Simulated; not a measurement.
# Cl4F12, PBE: a self-consistent calculation at fixed positions

Program: an electronic-structure code (development build), plane waves with its own PAW datasets. The cell matches entry 1529706 of the Crystallography Open Database, at 1.030 times its volume per atom.

## Input

Lengths are in Å, energies in eV and positions fractional. Keys for the starting density, mixing and convergence are left out.

```yaml
crystal:
  lattice:
    - [8.907082, 0.0, 0.0]
    - [0.0, 6.150128, 0.0]
    - [0.0, 0.0, 4.564627]
  atoms:
    - { symbol: Cl, position: [0.1582, 0.25, 0.379] }
    - { symbol: Cl, position: [0.3418, 0.75, 0.879] }
    - { symbol: Cl, position: [0.6582, 0.25, 0.121] }
    - { symbol: Cl, position: [0.8418, 0.75, 0.621] }
    - { symbol: F, position: [0.0422, 0.25, 0.101] }
    - { symbol: F, position: [0.4578, 0.75, 0.601] }
    - { symbol: F, position: [0.5422, 0.25, 0.399] }
    - { symbol: F, position: [0.9578, 0.75, 0.899] }
    - { symbol: F, position: [0.1517, 0.5315, 0.3634] }
    - { symbol: F, position: [0.3483, 0.4685, 0.8634] }
    - { symbol: F, position: [0.6517, 0.9685, 0.1366] }
    - { symbol: F, position: [0.8483, 0.0315, 0.6366] }
    - { symbol: F, position: [0.8483, 0.4685, 0.6366] }
    - { symbol: F, position: [0.6517, 0.5315, 0.1366] }
    - { symbol: F, position: [0.3483, 0.0315, 0.8634] }
    - { symbol: F, position: [0.1517, 0.9685, 0.3634] }
kpoints:
  mp_grid: { grid: [2, 3, 4], shift: [0.0, 0.0, 0.5] }
magnetization:
  spin_polarized: false
scf:
  occupations: { method: fermi_dirac }
  lower_state_search: "off"
hamiltonian:
  pseudopotentials: { kind: paw }
  xc: pbe
basis:
  ecutwfc: 420
```

## Result

- Free energy: -13994.8829 eV per cell, -874.6802 eV per atom (its zero depends on the PAW datasets)
- Energy extrapolated to zero smearing: -13994.8829 eV per cell
- Valence electrons: 112
- k-points at the start of the run: 8
- Spin: not polarised

Electrons near each atom are the smooth valence density's integral over a sphere (radii in Å: Cl 1.28, F 0.96). The spheres may overlap, only waves up to 11 Å⁻¹ are summed, and the values aren't ionic charges.

| Atom | Electrons |
|---|---|
| Cl 1 | 6.94 |
| Cl 2 | 6.94 |
| Cl 3 | 6.94 |
| Cl 4 | 6.94 |
| F 5 | 6.68 |
| F 6 | 6.68 |
| F 7 | 6.68 |
| F 8 | 6.68 |
| F 9 | 6.67 |
| F 10 | 6.67 |
| F 11 | 6.67 |
| F 12 | 6.67 |
| F 13 | 6.67 |
| F 14 | 6.67 |
| F 15 | 6.67 |
| F 16 | 6.67 |

Long-wave Fourier components of the smooth valence density, as its integral over the cell times exp(-iG·r), in electrons:

| h k l | d, Å | Re | Im |
|---|---|---|---|
| 2 0 0 | 4.454 | -2.75 | 0.00 |
| 1 0 1 | 4.062 | -6.77 | 0.00 |
| 1 0 -1 | 4.062 | -6.77 | 0.00 |
| 0 1 1 | 3.665 | -17.8 | 0.00 |
| 0 1 -1 | 3.665 | 17.8 | 0.00 |
| 2 1 0 | 3.607 | -17.3 | 0.00 |
| 2 -1 0 | 3.607 | 17.3 | 0.00 |
| 1 1 1 | 3.390 | -0.59 | 0.00 |
| 1 1 -1 | 3.390 | -0.59 | 0.00 |
| 1 -1 1 | 3.390 | 0.59 | 0.00 |
| 1 -1 -1 | 3.390 | 0.59 | 0.00 |
| 2 0 1 | 3.188 | -46.5 | 0.00 |
| 2 0 -1 | 3.188 | 46.5 | 0.00 |
| 0 2 0 | 3.075 | 5.71 | 0.00 |

This state isn't known to be the ground state.
